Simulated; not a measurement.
# O6Ga2In2, LDA: a self-consistent calculation at fixed positions

Program: an electronic-structure code (development build), plane waves with its own PAW datasets. The cell is disordered. It was generated, and needn't be a real material.

## Input

Lengths are in Å, energies in eV and positions fractional. Keys for the starting density, mixing and convergence are left out.

```yaml
crystal:
  lattice:
    - [4.891291, 0.224197, 0.385493]
    - [-0.700788, 5.216334, -0.279708]
    - [0.365033, 0.684337, 4.731207]
  atoms:
    - { symbol: O, position: [0.90991, 0.311983, 0.696083] }
    - { symbol: O, position: [0.712184, 0.591041, 0.884901] }
    - { symbol: O, position: [0.608255, 0.318147, 0.180485] }
    - { symbol: O, position: [0.244018, 0.73219, 0.112575] }
    - { symbol: O, position: [0.244174, 0.243497, 0.488619] }
    - { symbol: O, position: [0.602839, 0.514975, 0.541697] }
    - { symbol: Ga, position: [0.55441, 0.018724, 0.827682] }
    - { symbol: Ga, position: [0.189543, 0.317602, 0.03273] }
    - { symbol: In, position: [0.79679, 0.921745, 0.291697] }
    - { symbol: In, position: [0.178665, 0.710892, 0.618031] }
kpoints:
  mp_grid: { grid: [4, 4, 4], shift: [0.5, 0.5, 0.5] }
magnetization:
  spin_polarized: false
scf:
  occupations: { method: cold, width: 0.1337 }
  lower_state_search: "off"
hamiltonian:
  pseudopotentials: { kind: paw }
  xc: lda
basis:
  ecutwfc: 420
```

## Result

- Free energy: -21643.2082 eV per cell, -2164.3208 eV per atom (its zero depends on the PAW datasets)
- Energy extrapolated to zero smearing: -21643.2065 eV per cell
- Valence electrons: 88
- k-points at the start of the run: 32
- Spin: not polarised

Electrons near each atom are the smooth valence density's integral over a sphere (radii in Å: O 0.95, Ga 1.40, In 1.40). The spheres may overlap, only waves up to 11 Å⁻¹ are summed, and the values aren't ionic charges.

| Atom | Electrons |
|---|---|
| O 1 | 5.42 |
| O 2 | 5.34 |
| O 3 | 5.35 |
| O 4 | 5.49 |
| O 5 | 5.36 |
| O 6 | 5.34 |
| Ga 7 | 11.97 |
| Ga 8 | 11.89 |
| In 9 | 11.42 |
| In 10 | 11.41 |

Long-wave Fourier components of the smooth valence density, as the integral over the cell of the density times exp(-iG·r), in electrons:

| h k l | d, Å | Re | Im |
|---|---|---|---|
| 0 1 0 | 5.225 | -1.38 | -2.91 |
| 1 0 0 | 4.821 | -3.69 | -2.06 |
| 0 0 1 | 4.711 | 3.83 | 5.63 |
| 1 -1 0 | 3.746 | -2.80 | 6.41 |
| 1 0 1 | 3.695 | -2.79 | -5.16 |
| 0 1 1 | 3.677 | -0.41 | -9.82 |
| 1 1 0 | 3.370 | -6.49 | 8.25 |
| 0 1 -1 | 3.345 | 2.20 | -4.12 |
| 1 0 -1 | 3.118 | -4.75 | 1.64 |
| 1 -1 1 | 3.026 | 0.19 | -11.3 |
| 1 1 1 | 3.007 | -1.54 | -5.87 |
| 1 -1 -1 | 2.847 | -4.20 | 19.9 |
| 0 2 0 | 2.612 | -7.33 | 6.81 |
| 1 1 -1 | 2.535 | -19.0 | 5.07 |

This state isn't known to be the ground state.
